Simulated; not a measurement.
# Au2YbSi2, r2SCANh: a self-consistent calculation at fixed positions

Program: an electronic-structure code (development build), plane waves with its own PAW datasets. The cell is strained, with displaced atoms. It was generated, and needn't be a real material.

## Input

Lengths are in Å, energies in eV and positions fractional. Keys for the starting density, mixing and convergence are left out.

```yaml
crystal:
  lattice:
    - [0.011503, 4.356367, -0.008628]
    - [4.351739, 0.011503, -0.000176]
    - [2.181827, 2.194048, -5.095455]
  atoms:
    - { symbol: Au, position: [0.741143, 0.316004, 0.457185] }
    - { symbol: Au, position: [0.323093, 0.767195, 0.472796] }
    - { symbol: Yb, position: [0.052238, 0.914459, 0.023584] }
    - { symbol: Si, position: [0.451098, 0.340966, 0.212717] }
    - { symbol: Si, position: [0.567868, 0.638732, 0.81311] }
kpoints:
  mp_grid: { grid: [3, 3, 2], shift: [0, 0, 0] }
magnetization:
  spin_polarized: false
scf:
  occupations: { method: gaussian, width: 0.1828 }
hamiltonian:
  pseudopotentials: { kind: paw }
  xc: r2scanh
basis:
  ecutwfc: 500
```

## Result

The hybrid ran on the mesh above. Its free energy and density were then corrected to a 5×5×4 mesh, by adding the change that an r2SCAN run showed between the two meshes.

- Free energy: -41406.9590 eV per cell, -8281.3918 eV per atom (its zero depends on the PAW datasets)
- Valence electrons: 70
- k-points at the start of the run: 10
- Spin: not polarised

Electrons near each atom are the smooth valence density's integral over a sphere (radii in Å: Au 1.40, Yb 1.40, Si 1.40). The spheres may overlap, only waves up to 11 Å⁻¹ are summed, and the values aren't ionic charges.

| Atom | Electrons |
|---|---|
| Au 1 | 18.09 |
| Au 2 | 18.07 |
| Yb 3 | 22.12 |
| Si 4 | 4.00 |
| Si 5 | 3.56 |

Long-wave Fourier components of the smooth valence density, as its integral over the cell times exp(-iG·r), in electrons:

| h k l | d, Å | Re | Im |
|---|---|---|---|
| 0 0 1 | 5.091 | -9.00 | -10.1 |
| 1 0 1 | 4.011 | 23.0 | -8.23 |
| 0 1 1 | 4.002 | 16.7 | 7.17 |
| 0 1 0 | 4.002 | 9.67 | 10.8 |
| 1 0 0 | 3.999 | 7.10 | -4.45 |
| 1 1 1 | 3.087 | -4.03 | 6.59 |
| 1 -1 0 | 3.071 | -9.26 | -14.3 |
| 1 0 2 | 2.683 | 5.95 | -10.9 |
| 0 1 2 | 2.676 | 13.7 | 3.46 |
| 0 1 -1 | 2.676 | 16.3 | 7.86 |
| 1 0 -1 | 2.672 | 18.9 | -4.52 |
| 1 1 2 | 2.643 | 36.0 | -1.84 |
| 1 1 0 | 2.636 | 33.6 | -6.05 |
| 1 -1 1 | 2.633 | 25.4 | -7.67 |

This state isn't known to be the ground state.
